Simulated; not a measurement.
# K2NiO4, PBE with spin-orbit coupling: a self-consistent calculation at fixed positions

Program: an electronic-structure code (development build), plane waves with its own PAW datasets. The cell is a known structure type with other elements put in, at an estimated volume. It was generated, and needn't be a real material.

## Input

Lengths are in Å, energies in eV and positions fractional. Keys for the starting density, mixing and convergence are left out.

```yaml
crystal:
  lattice:
    - [0.0, 3.886415, 0.0]
    - [3.886415, 0.0, 0.0]
    - [1.943208, 1.943208, -6.337579]
  atoms:
    - { symbol: K, position: [0.35377, 0.35377, 0.29246] }
    - { symbol: K, position: [0.64623, 0.64623, 0.70754] }
    - { symbol: Ni, position: [0.0, 0.0, 0.0], spin: 2, spin_axis: [0.28131, 0.28131, -0.91746] }
    - { symbol: O, position: [0.5, 0.0, 0.0] }
    - { symbol: O, position: [0.0, 0.5, 0.0] }
    - { symbol: O, position: [0.15331, 0.15331, 0.69338] }
    - { symbol: O, position: [0.84669, 0.84669, 0.30662] }
kpoints:
  mp_grid: { grid: [5, 5, 3], shift: [0.5, 0.5, 0.0] }
magnetization:
  noncollinear: true
  spin_orbit: true
scf:
  occupations: { method: fermi_dirac }
hamiltonian:
  pseudopotentials: { kind: paw_fr }
  xc: pbe
basis:
  ecutwfc: 420
```

## Result

- Free energy: -11180.0988 eV per cell, -1597.1570 eV per atom (its zero depends on the PAW datasets)
- Energy extrapolated to zero smearing: -11179.9838 eV per cell
- Valence electrons: 60
- k-points at the start of the run: 24
- Spin: spinor wavefunctions
- Total spin moment of the cell: about (0.1, 0.1, -3.3) μB

Electrons near each atom are the smooth valence density's integral over a sphere (radii in Å: K 1.40, Ni 1.38, O 0.95). The spheres may overlap, only waves up to 11 Å⁻¹ are summed, and the values aren't ionic charges. The spin moments are the program's own, under a smooth weight round each atom that overlaps its neighbours', so an atom can show some of a neighbour's spin and they needn't add up to the total.

| Atom | Electrons | Spin moment (x, y, z), μB |
|---|---|---|
| K 1 | 7.95 | 0.00, 0.00, -0.02 |
| K 2 | 7.95 | 0.00, 0.00, -0.02 |
| Ni 3 | 18.33 | 0.02, 0.02, -0.90 |
| O 4 | 5.50 | 0.01, 0.01, -0.61 |
| O 5 | 5.50 | 0.01, 0.01, -0.61 |
| O 6 | 5.43 | 0.01, 0.01, -0.62 |
| O 7 | 5.43 | 0.01, 0.01, -0.62 |

Long-wave Fourier components of the smooth valence density, as its integral over the cell times exp(-iG·r), in electrons:

| h k l | d, Å | Re | Im |
|---|---|---|---|
| 0 0 1 | 6.338 | 19.9 | 0.00 |
| 0 1 1 | 3.716 | 12.9 | 0.00 |
| 1 0 1 | 3.716 | 12.9 | 0.00 |
| 0 1 0 | 3.716 | 12.9 | 0.00 |
| 1 0 0 | 3.716 | 12.9 | 0.00 |
| 0 0 2 | 3.169 | 6.60 | 0.00 |
| 0 1 2 | 2.860 | 13.7 | 0.00 |
| 1 0 2 | 2.860 | 13.7 | 0.00 |
| 0 1 -1 | 2.860 | 13.7 | 0.00 |
| 1 0 -1 | 2.860 | 13.7 | 0.00 |
| 1 -1 0 | 2.748 | 22.1 | 0.00 |
| 1 1 1 | 2.748 | 22.1 | 0.00 |
| 1 1 2 | 2.521 | -0.46 | 0.00 |
| 1 -1 1 | 2.521 | -0.46 | 0.00 |

This state isn't known to be the ground state.
